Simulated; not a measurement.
# MoC, PBE: a self-consistent calculation at fixed positions

Program: an electronic-structure code (development build), plane waves with its own PAW datasets. The cell is a known structure type with other elements put in, at an estimated volume. It was generated, and needn't be a real material.

## Input

Lengths are in Å, energies in eV and positions fractional. Keys for the starting density, mixing and convergence are left out.

```yaml
crystal:
  lattice:
    - [1.45677, 2.523199, 0.0]
    - [-1.45677, 2.523199, 0.0]
    - [0.0, 0.0, 2.838693]
  atoms:
    - { symbol: Mo, position: [0.0, 0.0, 0.0] }
    - { symbol: C, position: [0.6667, 0.6666, 0.5] }
kpoints:
  mp_grid: { grid: [7, 7, 6], shift: [0.0, 0.0, 0.0] }
magnetization:
  spin_polarized: false
scf:
  occupations: { method: fermi_dirac }
  lower_state_search: "off"
hamiltonian:
  pseudopotentials: { kind: paw }
  xc: pbe
basis:
  ecutwfc: 420
```

## Result

- Free energy: -5207.2143 eV per cell, -2603.6072 eV per atom (its zero depends on the PAW datasets)
- Energy extrapolated to zero smearing: -5207.2062 eV per cell
- Valence electrons: 18
- k-points at the start of the run: 64
- Spin: not polarised

Electrons near each atom are the smooth valence density's integral over a sphere (radii in Å: Mo 1.40, C 1.06). The spheres may overlap, only waves up to 11 Å⁻¹ are summed, and the values aren't ionic charges.

| Atom | Electrons |
|---|---|
| Mo 1 | 13.15 |
| C 2 | 3.97 |

Long-wave Fourier components of the smooth valence density, as its integral over the cell times exp(-iG·r), in electrons:

| h k l | d, Å | Re | Im |
|---|---|---|---|
| 0 0 1 | 2.839 | 5.01 | 0.00 |
| 0 1 0 | 2.523 | 5.30 | 1.62 |
| 1 0 0 | 2.523 | 5.30 | 1.62 |
| 1 1 0 | 2.523 | 5.30 | -1.62 |
| 0 1 1 | 1.886 | 4.36 | -0.89 |
| 0 1 -1 | 1.886 | 4.36 | -0.89 |
| 1 0 1 | 1.886 | 4.36 | -0.90 |
| 1 0 -1 | 1.886 | 4.36 | -0.90 |
| 1 1 1 | 1.886 | 4.36 | 0.90 |
| 1 1 -1 | 1.886 | 4.36 | 0.90 |
| 1 2 0 | 1.457 | 2.42 | 0.00 |
| 1 -1 0 | 1.457 | 2.42 | 0.00 |
| 2 1 0 | 1.457 | 2.42 | 0.00 |
| 0 0 2 | 1.419 | 2.22 | 0.00 |

This state isn't known to be the ground state.
